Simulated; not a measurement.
# O2Eu2Cl2, a composed functional: a self-consistent calculation at fixed positions

Program: an electronic-structure code (development build), plane waves with its own PAW datasets. The cell is a crystal's, with a point defect. It was generated, and needn't be a real material.

## Input

Lengths are in Å, energies in eV and positions fractional. Keys for the starting density, mixing and convergence are left out.

```yaml
crystal:
  lattice:
    - [3.968844, 0.043769, 0.004538]
    - [0.043769, 3.951767, 0.019293]
    - [0.007663, 0.03258, 6.749153]
  atoms:
    - { symbol: O, position: [0.004045, 0.999178, 0.997269] }
    - { symbol: O, position: [0.502678, 0.505886, 0.006171] }
    - { symbol: Eu, position: [0.993084, 0.492816, 0.164752], spin: 7.0 }
    - { symbol: Cl, position: [0.496598, 0.00091, 0.838512] }
    - { symbol: Eu, position: [0.008164, 0.502592, 0.634547], spin: 7.0 }
    - { symbol: Cl, position: [0.518163, 0.001939, 0.371699] }
kpoints:
  mp_grid: { grid: [3, 3, 2], shift: [0, 0, 0] }
magnetization:
  spin_polarized: true
scf:
  occupations: { method: fermi_dirac }
hamiltonian:
  pseudopotentials: { kind: paw }
  xc:
    exchange: pbe
    correlation: pbe
    exx: [{ coeff: 0.212, omega: 0.443 }, { coeff: 0.039 }]
basis:
  ecutwfc: 420
```

## Result

The hybrid ran on the mesh above. Its free energy and density were then corrected to a 5×5×3 mesh, by adding the change that a PBE run showed between the two meshes.

- Free energy: -20832.6699 eV per cell, -3472.1117 eV per atom (its zero depends on the PAW datasets)
- Valence electrons: 60
- k-points at the start of the run: 10
- Spin: collinear
- Total spin moment of the cell: about 12.0 μB

Electrons near each atom are the smooth valence density's integral over a sphere (radii in Å: O 0.95, Eu 1.40, Cl 1.28). The spheres may overlap, only waves up to 11 Å⁻¹ are summed, and the values aren't ionic charges. The spin moments are the program's own, from other spheres that don't overlap.

| Atom | Electrons | Spin moment, μB |
|---|---|---|
| O 1 | 5.56 | -0.68 |
| O 2 | 5.58 | -0.62 |
| Eu 3 | 15.07 | 6.34 |
| Cl 4 | 6.26 | -0.31 |
| Eu 5 | 14.77 | 6.92 |
| Cl 6 | 6.25 | -0.03 |

Long-wave Fourier components of the smooth valence density, as the integral over the cell of the density times exp(-iG·r), in electrons:

| h k l | d, Å | Re | Im |
|---|---|---|---|
| 0 0 1 | 6.749 | 8.38 | -1.02 |
| 1 0 0 | 3.968 | 14.2 | 0.33 |
| 0 1 0 | 3.951 | -14.3 | -0.22 |
| 0 1 1 | 3.424 | 0.31 | 1.94 |
| 1 0 1 | 3.424 | 0.35 | -1.38 |
| 1 0 -1 | 3.417 | -2.17 | 1.76 |
| 0 1 -1 | 3.395 | 1.42 | -2.22 |
| 0 0 2 | 3.374 | 1.01 | -12.7 |
| 1 1 0 | 2.831 | -16.3 | -0.15 |
| 1 -1 0 | 2.769 | -15.9 | 0.52 |
| 1 1 1 | 2.619 | 9.31 | -0.91 |
| 1 1 -1 | 2.603 | 10.9 | -1.75 |
| 0 1 2 | 2.578 | 3.53 | 21.7 |
| 1 0 2 | 2.573 | -4.02 | -20.5 |

This state isn't known to be the ground state. The atoms' spin moments are those before the correction to the finer mesh.
